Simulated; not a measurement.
# Ca2Li4Se7Pd, PBE: a self-consistent calculation at fixed positions

Program: an electronic-structure code (development build), plane waves with its own PAW datasets. The cell is a crystal's, with a point defect. It was generated, and needn't be a real material.

## Input

Lengths are in Å, energies in eV and positions fractional. Keys for the starting density, mixing and convergence are left out.

```yaml
crystal:
  lattice:
    - [-0.015226, 5.351612, 5.309155]
    - [5.311704, 0.003026, 5.290903]
    - [5.311516, 5.333172, 0.003214]
  atoms:
    - { symbol: Ca, position: [0.997745, 0.995301, 0.008132] }
    - { symbol: Ca, position: [0.258604, 0.243109, 0.261772] }
    - { symbol: Li, position: [0.597553, 0.62922, 0.633664] }
    - { symbol: Li, position: [0.127358, 0.617763, 0.612162] }
    - { symbol: Li, position: [0.636885, 0.618997, 0.141013] }
    - { symbol: Li, position: [0.648509, 0.120375, 0.605973] }
    - { symbol: Se, position: [0.406976, 0.404831, 0.384555] }
    - { symbol: Se, position: [0.434994, 0.858135, 0.860771] }
    - { symbol: Se, position: [0.395736, 0.392676, 0.818839] }
    - { symbol: Se, position: [0.855742, 0.425974, 0.846924] }
    - { symbol: Se, position: [0.803674, 0.392687, 0.406998] }
    - { symbol: Se, position: [0.859908, 0.842168, 0.868067] }
    - { symbol: Pd, position: [0.388623, 0.814247, 0.387971] }
    - { symbol: Se, position: [0.846764, 0.858553, 0.447696] }
kpoints:
  mp_grid: { grid: [3, 3, 3], shift: [0.0, 0.5, 0.5] }
magnetization:
  spin_polarized: false
scf:
  occupations: { method: fermi_dirac }
  lower_state_search: "off"
hamiltonian:
  pseudopotentials: { kind: paw }
  xc: pbe
basis:
  ecutwfc: 420
```

## Result

- Free energy: -49713.8444 eV per cell, -3550.9889 eV per atom (its zero depends on the PAW datasets)
- Energy extrapolated to zero smearing: -49713.6015 eV per cell
- Valence electrons: 162
- k-points at the start of the run: 14
- Spin: not polarised

Electrons near each atom are the smooth valence density's integral over a sphere (radii in Å: Ca 1.40, Li 1.40, Se 1.40, Pd 1.40). The spheres may overlap, only waves up to 11 Å⁻¹ are summed, and the values aren't ionic charges.

| Atom | Electrons |
|---|---|
| Ca 1 | 8.63 |
| Ca 2 | 8.58 |
| Li 3 | 3.27 |
| Li 4 | 3.26 |
| Li 5 | 3.39 |
| Li 6 | 3.40 |
| Se 7 | 14.99 |
| Se 8 | 14.91 |
| Se 9 | 14.92 |
| Se 10 | 14.91 |
| Se 11 | 14.96 |
| Se 12 | 14.94 |
| Pd 13 | 17.14 |
| Se 14 | 14.98 |

Long-wave Fourier components of the smooth valence density, as its integral over the cell times exp(-iG·r), in electrons:

| h k l | d, Å | Re | Im |
|---|---|---|---|
| 1 0 0 | 6.162 | -13.5 | 10.6 |
| 1 1 1 | 6.139 | -12.9 | -10.4 |
| 0 1 0 | 6.134 | -10.0 | 12.2 |
| 0 0 1 | 6.134 | -11.8 | 8.56 |
| 1 0 1 | 5.341 | -0.56 | 2.67 |
| 0 1 1 | 5.319 | 2.60 | -1.15 |
| 1 1 0 | 5.298 | 3.78 | -1.42 |
| 1 -1 0 | 3.774 | 17.8 | -0.88 |
| 2 1 1 | 3.769 | 21.7 | 2.30 |
| 1 1 2 | 3.763 | 20.1 | 4.56 |
| 1 0 -1 | 3.759 | 21.6 | -4.75 |
| 0 1 -1 | 3.754 | 17.7 | 1.70 |
| 1 2 1 | 3.749 | 19.1 | -4.35 |
| 2 0 1 | 3.224 | 7.24 | 6.37 |

This state isn't known to be the ground state.
